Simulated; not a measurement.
# Pb3Ho, PBE: a self-consistent calculation at fixed positions

Program: an electronic-structure code (development build), plane waves with its own PAW datasets. The cell is disordered. It was generated, and needn't be a real material.

## Input

Lengths are in Å, energies in eV and positions fractional. Keys for the starting density, mixing and convergence are left out.

```yaml
crystal:
  lattice:
    - [6.097567, 0.556059, 2.016481]
    - [-0.253075, 3.555032, -0.386753]
    - [0.316688, 0.458187, 5.333397]
  atoms:
    - { symbol: Pb, position: [0.839634, 0.131555, 0.019043] }
    - { symbol: Pb, position: [0.026281, 0.614174, 0.549098] }
    - { symbol: Pb, position: [0.459649, 0.624325, 0.085092] }
    - { symbol: Ho, position: [0.429315, 0.115612, 0.60256] }
kpoints:
  mp_grid: { grid: [3, 5, 4], shift: [0.0, 0.5, 0.0] }
magnetization:
  spin_polarized: false
scf:
  occupations: { method: fermi_dirac }
  lower_state_search: "off"
hamiltonian:
  pseudopotentials: { kind: paw }
  xc: pbe
basis:
  ecutwfc: 420
```

## Result

- Free energy: -47035.9208 eV per cell, -11758.9802 eV per atom (its zero depends on the PAW datasets)
- Energy extrapolated to zero smearing: -47035.5710 eV per cell
- Valence electrons: 63
- k-points at the start of the run: 31
- Spin: not polarised

Electrons near each atom are the smooth valence density's integral over a sphere (radii in Å: Pb 1.40, Ho 1.40). The spheres may overlap, only waves up to 11 Å⁻¹ are summed, and the values aren't ionic charges.

| Atom | Electrons |
|---|---|
| Pb 1 | 12.14 |
| Pb 2 | 12.13 |
| Pb 3 | 12.23 |
| Ho 4 | 18.98 |

Long-wave Fourier components of the smooth valence density, as its integral over the cell times exp(-iG·r), in electrons:

| h k l | d, Å | Re | Im |
|---|---|---|---|
| 1 0 0 | 5.978 | -10.1 | -2.89 |
| 0 0 1 | 4.971 | -4.15 | 6.88 |
| 1 0 1 | 4.807 | 3.84 | 12.6 |
| 0 1 0 | 3.584 | 4.28 | -4.44 |
| 1 0 -1 | 3.268 | -3.74 | 13.1 |
| 2 0 1 | 3.130 | -14.5 | 8.39 |
| 1 -1 0 | 3.081 | -9.99 | -2.70 |
| 1 1 0 | 3.066 | -3.92 | 7.24 |
| 2 0 0 | 2.989 | 19.0 | 18.5 |
| 0 1 -1 | 2.939 | -8.15 | -4.72 |
| 1 -1 1 | 2.910 | 23.8 | 19.1 |
| 0 1 1 | 2.876 | 3.42 | 7.89 |
| 1 1 1 | 2.837 | 20.9 | -22.6 |
| 1 0 2 | 2.678 | -3.41 | 13.9 |

This state isn't known to be the ground state.
